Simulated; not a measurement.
# Tl2K4O4, PBEsol: a self-consistent calculation at fixed positions

Program: an electronic-structure code (development build), plane waves with its own PAW datasets. The cell is a known structure type with other elements put in, at an estimated volume. It was generated, and needn't be a real material.

## Input

Lengths are in Å, energies in eV and positions fractional. Keys for the starting density, mixing and convergence are left out.

```yaml
crystal:
  lattice:
    - [0.0, 7.277267, 0.0]
    - [6.643572, 0.0, 0.0]
    - [3.321786, 3.638633, -5.38941]
  atoms:
    - { symbol: Tl, position: [0.359, 0.109, 0.782] }
    - { symbol: Tl, position: [0.641, 0.891, 0.218] }
    - { symbol: K, position: [0.5, 0.5, 0.0] }
    - { symbol: K, position: [0.0, 0.5, 0.0] }
    - { symbol: O, position: [0.834, 0.298, 0.404] }
    - { symbol: O, position: [0.262, 0.298, 0.404] }
    - { symbol: O, position: [0.166, 0.702, 0.596] }
    - { symbol: O, position: [0.738, 0.702, 0.596] }
    - { symbol: K, position: [0.0, 0.0, 0.5] }
    - { symbol: K, position: [0.0, 0.5, 0.5] }
kpoints:
  mp_grid: { grid: [3, 3, 4], shift: [0.0, 0.5, 0.5] }
magnetization:
  spin_polarized: false
scf:
  occupations: { method: fermi_dirac }
  lower_state_search: "off"
hamiltonian:
  pseudopotentials: { kind: paw }
  xc: pbesol
basis:
  ecutwfc: 420
```

## Result

- Free energy: -30890.5515 eV per cell, -3089.0552 eV per atom (its zero depends on the PAW datasets)
- Energy extrapolated to zero smearing: -30890.3644 eV per cell
- Valence electrons: 86
- k-points at the start of the run: 18
- Spin: not polarised

Electrons near each atom are the smooth valence density's integral over a sphere (radii in Å: Tl 1.40, K 1.40, O 0.95). The spheres may overlap, only waves up to 11 Å⁻¹ are summed, and the values aren't ionic charges.

| Atom | Electrons |
|---|---|
| Tl 1 | 11.08 |
| Tl 2 | 11.08 |
| K 3 | 8.09 |
| K 4 | 8.09 |
| O 5 | 5.45 |
| O 6 | 5.45 |
| O 7 | 5.45 |
| O 8 | 5.45 |
| K 9 | 8.12 |
| K 10 | 8.12 |

Long-wave Fourier components of the smooth valence density, as its integral over the cell times exp(-iG·r), in electrons:

| h k l | d, Å | Re | Im |
|---|---|---|---|
| 1 0 1 | 6.031 | -6.44 | 0.00 |
| 1 0 0 | 6.031 | 6.44 | 0.00 |
| 0 1 0 | 5.656 | -5.19 | 0.00 |
| 0 1 1 | 5.656 | -5.19 | 0.00 |
| 0 0 1 | 5.389 | -15.3 | 0.00 |
| 2 0 1 | 3.639 | 2.05 | 0.00 |
| 1 -1 1 | 3.628 | 18.6 | 0.00 |
| 1 1 0 | 3.628 | -18.6 | 0.00 |
| 1 1 2 | 3.628 | 18.6 | 0.00 |
| 1 -1 -1 | 3.628 | -18.6 | 0.00 |
| 0 2 1 | 3.322 | 34.7 | 0.00 |
| 1 0 2 | 3.222 | 26.6 | 0.00 |
| 1 0 -1 | 3.222 | -26.6 | 0.00 |
| 0 1 2 | 3.160 | -2.28 | 0.00 |

This state isn't known to be the ground state.
